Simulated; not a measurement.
# ErRh3B2, a composed functional: a self-consistent calculation at fixed positions

Program: an electronic-structure code (development build), plane waves with its own PAW datasets. The cell is a slab in vacuum. It was generated, and needn't be a real material.

## Input

Lengths are in Å, energies in eV and positions fractional. Keys for the starting density, mixing and convergence are left out.

```yaml
crystal:
  lattice:
    - [5.272549, 0.0, 0.0]
    - [-2.867722, 7.793968, 0.0]
    - [0.0, 0.0, 18.73377793]
  atoms:
    - { symbol: Er, position: [0.091012, 0.183569, 0.51180205] }
    - { symbol: Rh, position: [0.037341, 0.538899, 0.45774465] }
    - { symbol: Rh, position: [0.50362, 0.51069, 0.456688] }
    - { symbol: Rh, position: [0.516878, 0.044156, 0.45372589] }
    - { symbol: B, position: [0.361995, 0.754505, 0.48959413] }
    - { symbol: B, position: [0.790739, 0.622508, 0.54627411] }
kpoints:
  mp_grid: { grid: [4, 3, 1], shift: [0.0, 0.0, 0.0] }
magnetization:
  spin_polarized: false
scf:
  occupations: { method: fermi_dirac }
  lower_state_search: "off"
hamiltonian:
  pseudopotentials: { kind: paw }
  xc:
    exchange: { pbe: { weight: 1.0, kappa: 0.794, mu: 0.2591 } }
    correlation: pbe
efield:
  axis: 3
  dipole_correction: true
  amplitude: -0.111
basis:
  ecutwfc: 420
```

## Result

- Free energy: -31734.5134 eV per cell, -5289.0856 eV per atom (its zero depends on the PAW datasets)
- Energy extrapolated to zero smearing: -31734.0998 eV per cell
- Valence electrons: 79
- k-points at the start of the run: 7
- Spin: not polarised

Electrons near each atom are the smooth valence density's integral over a sphere (radii in Å: Er 1.40, Rh 1.40, B 1.15). The spheres may overlap, only waves up to 11 Å⁻¹ are summed, and the values aren't ionic charges.

| Atom | Electrons |
|---|---|
| Er 1 | 19.86 |
| Rh 2 | 16.15 |
| Rh 3 | 16.07 |
| Rh 4 | 15.91 |
| B 5 | 2.32 |
| B 6 | 2.17 |

Long-wave Fourier components of the smooth valence density, as its integral over the cell times exp(-iG·r), in electrons:

| h k l | d, Å | Re | Im |
|---|---|---|---|
| 0 0 1 | 18.734 | -75.8 | -11.5 |
| 0 0 2 | 9.367 | 66.8 | 21.2 |
| 0 1 0 | 7.794 | -9.56 | -13.2 |
| 0 1 1 | 7.196 | 9.83 | 17.1 |
| 0 1 -1 | 7.196 | 7.90 | 9.37 |
| 0 0 3 | 6.245 | -53.9 | -27.7 |
| 0 1 2 | 5.991 | -8.90 | -20.3 |
| 0 1 -2 | 5.991 | -4.95 | -5.83 |
| 1 -1 0 | 5.038 | 0.42 | 7.56 |
| 1 0 0 | 4.948 | -0.22 | -10.9 |
| 0 1 3 | 4.873 | 7.19 | 22.7 |
| 0 1 -3 | 4.873 | 1.12 | 2.89 |
| 1 -1 1 | 4.865 | -1.52 | -2.29 |
| 1 -1 -1 | 4.865 | -0.34 | -13.0 |

This state isn't known to be the ground state.
